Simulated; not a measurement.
# NiSnF6, LDA +U with spin-orbit coupling: a self-consistent calculation at fixed positions

Program: an electronic-structure code (development build), plane waves with its own PAW datasets. The cell matches entry 1537436 of the Crystallography Open Database, at 1.048 times its volume per atom.

## Input

Lengths are in Å, energies in eV and positions fractional. Keys for the starting density, mixing and convergence are left out.

```yaml
crystal:
  lattice:
    - [2.61661, 4.532098, 0.0]
    - [-2.61661, 4.532098, 0.0]
    - [-2.61661, 1.510696, 4.659993]
  atoms:
    - { symbol: Ni, position: [0.5, 0.0, 0.5], spin: 2, spin_axis: [-0.47114, 0.27201, 0.83907] }
    - { symbol: Sn, position: [0.0, 0.0, 0.0] }
    - { symbol: F, position: [0.421, 0.56, 0.249] }
    - { symbol: F, position: [0.019, 0.172, 0.249] }
    - { symbol: F, position: [0.809, 0.77, 0.249] }
    - { symbol: F, position: [0.579, 0.44, 0.751] }
    - { symbol: F, position: [0.981, 0.828, 0.751] }
    - { symbol: F, position: [0.191, 0.23, 0.751] }
kpoints:
  mp_grid: { grid: [4, 5, 4], shift: [0.0, 0.5, 0.5] }
magnetization:
  noncollinear: true
  spin_orbit: true
scf:
  occupations: { method: fermi_dirac, width: 0.0378 }
hamiltonian:
  pseudopotentials: { kind: paw_fr }
  xc: lda
  hubbard:
    projectors: all-electron-ortho-atomic
    sites: [{ species: Ni, l: d, u_eff: 6.91 }]
basis:
  ecutwfc: 420
```

## Result

- Free energy: -16414.1985 eV per cell, -2051.7748 eV per atom (its zero depends on the PAW datasets)
- Energy extrapolated to zero smearing: -16414.1985 eV per cell
- Valence electrons: 74
- k-points at the start of the run: 40
- Spin: spinor wavefunctions
- Total spin moment of the cell: about (-0.9, 0.5, 1.7) μB

Electrons near each atom are the smooth valence density's integral over a sphere (radii in Å: Ni 1.38, Sn 1.40, F 0.96). The spheres may overlap, only waves up to 11 Å⁻¹ are summed, and the values aren't ionic charges. The spin moments are the program's own, under a smooth weight round each atom that overlaps its neighbours', so an atom can show some of a neighbour's spin and they needn't add up to the total.

| Atom | Electrons | Spin moment (x, y, z), μB |
|---|---|---|
| Ni 1 | 16.36 | -0.78, 0.45, 1.54 |
| Sn 2 | 12.81 | 0.00, 0.00, 0.00 |
| F 3 | 6.65 | -0.01, 0.01, 0.03 |
| F 4 | 6.65 | -0.01, 0.01, 0.03 |
| F 5 | 6.65 | -0.01, 0.01, 0.03 |
| F 6 | 6.65 | -0.01, 0.01, 0.03 |
| F 7 | 6.65 | -0.01, 0.01, 0.03 |
| F 8 | 6.65 | -0.01, 0.01, 0.03 |

Eigenvalues of the Hubbard occupation matrices (spin and orbital together):

- Ni 1 3d: 0.06 0.06 1.00 1.00 1.00 1.00 1.00 1.00 1.00 1.00

Long-wave Fourier components of the smooth valence density, as its integral over the cell times exp(-iG·r), in electrons:

| h k l | d, Å | Re | Im |
|---|---|---|---|
| 0 0 1 | 4.660 | -4.64 | 0.00 |
| 0 1 1 | 4.311 | 1.02 | 0.00 |
| 1 0 0 | 4.311 | 1.02 | 0.00 |
| 1 1 0 | 4.311 | 1.02 | 0.00 |
| 0 1 0 | 3.803 | 19.8 | 0.00 |
| 1 0 -1 | 3.803 | 19.8 | 0.00 |
| 1 1 1 | 3.803 | 19.8 | 0.00 |
| 1 1 -1 | 2.768 | 23.8 | 0.00 |
| 0 1 2 | 2.768 | 23.8 | 0.00 |
| 1 0 1 | 2.768 | 23.8 | 0.00 |
| 1 -1 -1 | 2.617 | 6.26 | 0.00 |
| 1 2 1 | 2.617 | 6.26 | 0.00 |
| 2 1 0 | 2.617 | 6.26 | 0.00 |
| 0 1 -1 | 2.380 | -9.82 | 0.00 |

This state isn't known to be the ground state.
